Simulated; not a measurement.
# PrZn12, r2SCAN: a self-consistent calculation at fixed positions

Program: an electronic-structure code (development build), plane waves with its own PAW datasets. The cell is a known structure type with other elements put in, at an estimated volume. It was generated, and needn't be a real material.

## Input

Lengths are in Å, energies in eV and positions fractional. Keys for the starting density, mixing and convergence are left out.

```yaml
crystal:
  lattice:
    - [0.0, 0.0, 5.246914]
    - [4.46927, -4.46927, 2.623457]
    - [4.46927, 4.46927, -2.623457]
  atoms:
    - { symbol: Pr, position: [0.0, 0.0, 0.0] }
    - { symbol: Zn, position: [0.5, 0.0, 0.5] }
    - { symbol: Zn, position: [0.5, 0.5, 0.0] }
    - { symbol: Zn, position: [0.0, 0.0, 0.5] }
    - { symbol: Zn, position: [0.0, 0.5, 0.0] }
    - { symbol: Zn, position: [0.5, 0.777, 0.777] }
    - { symbol: Zn, position: [0.277, 0.223, 0.777] }
    - { symbol: Zn, position: [0.5, 0.223, 0.223] }
    - { symbol: Zn, position: [0.723, 0.777, 0.223] }
    - { symbol: Zn, position: [0.0, 0.361, 0.361] }
    - { symbol: Zn, position: [0.361, 0.639, 0.361] }
    - { symbol: Zn, position: [0.0, 0.639, 0.639] }
    - { symbol: Zn, position: [0.639, 0.361, 0.639] }
kpoints:
  mp_grid: { grid: [4, 3, 3], shift: [0.0, 0.0, 0.0] }
magnetization:
  spin_polarized: false
scf:
  occupations: { method: fermi_dirac }
  lower_state_search: standard
hamiltonian:
  pseudopotentials: { kind: paw }
  xc: r2scan
basis:
  ecutwfc: 500
```

## Result

- Free energy: -46857.8254 eV per cell, -3604.4481 eV per atom (its zero depends on the PAW datasets)
- Energy extrapolated to zero smearing: -46857.6115 eV per cell
- Valence electrons: 157
- k-points at the start of the run: 14
- Spin: not polarised

Electrons near each atom are the smooth valence density's integral over a sphere (radii in Å: Pr 1.40, Zn 1.40). The spheres may overlap, only waves up to 11 Å⁻¹ are summed, and the values aren't ionic charges.

| Atom | Electrons |
|---|---|
| Pr 1 | 10.27 |
| Zn 2 | 11.42 |
| Zn 3 | 11.42 |
| Zn 4 | 11.42 |
| Zn 5 | 11.42 |
| Zn 6 | 11.35 |
| Zn 7 | 11.35 |
| Zn 8 | 11.35 |
| Zn 9 | 11.35 |
| Zn 10 | 11.27 |
| Zn 11 | 11.27 |
| Zn 12 | 11.27 |
| Zn 13 | 11.27 |

Long-wave Fourier components of the smooth valence density, as its integral over the cell times exp(-iG·r), in electrons:

| h k l | d, Å | Re | Im |
|---|---|---|---|
| 0 0 1 | 6.321 | -10.2 | 0.00 |
| 0 1 0 | 6.321 | -10.2 | 0.00 |
| 1 0 0 | 4.525 | -7.73 | 0.00 |
| 1 0 -1 | 4.525 | -7.72 | 0.00 |
| 1 1 0 | 4.525 | -7.72 | 0.00 |
| 1 1 -1 | 4.525 | -7.73 | 0.00 |
| 0 1 1 | 4.469 | -13.9 | 0.00 |
| 0 1 -1 | 4.469 | -13.9 | 0.00 |
| 1 0 1 | 3.180 | 5.20 | 0.00 |
| 1 0 -2 | 3.180 | 5.20 | 0.00 |
| 1 1 1 | 3.180 | 5.21 | 0.00 |
| 1 1 -2 | 3.180 | 5.19 | 0.00 |
| 1 2 0 | 3.180 | 5.20 | 0.00 |
| 1 2 -1 | 3.180 | 5.19 | 0.00 |

This state isn't known to be the ground state.
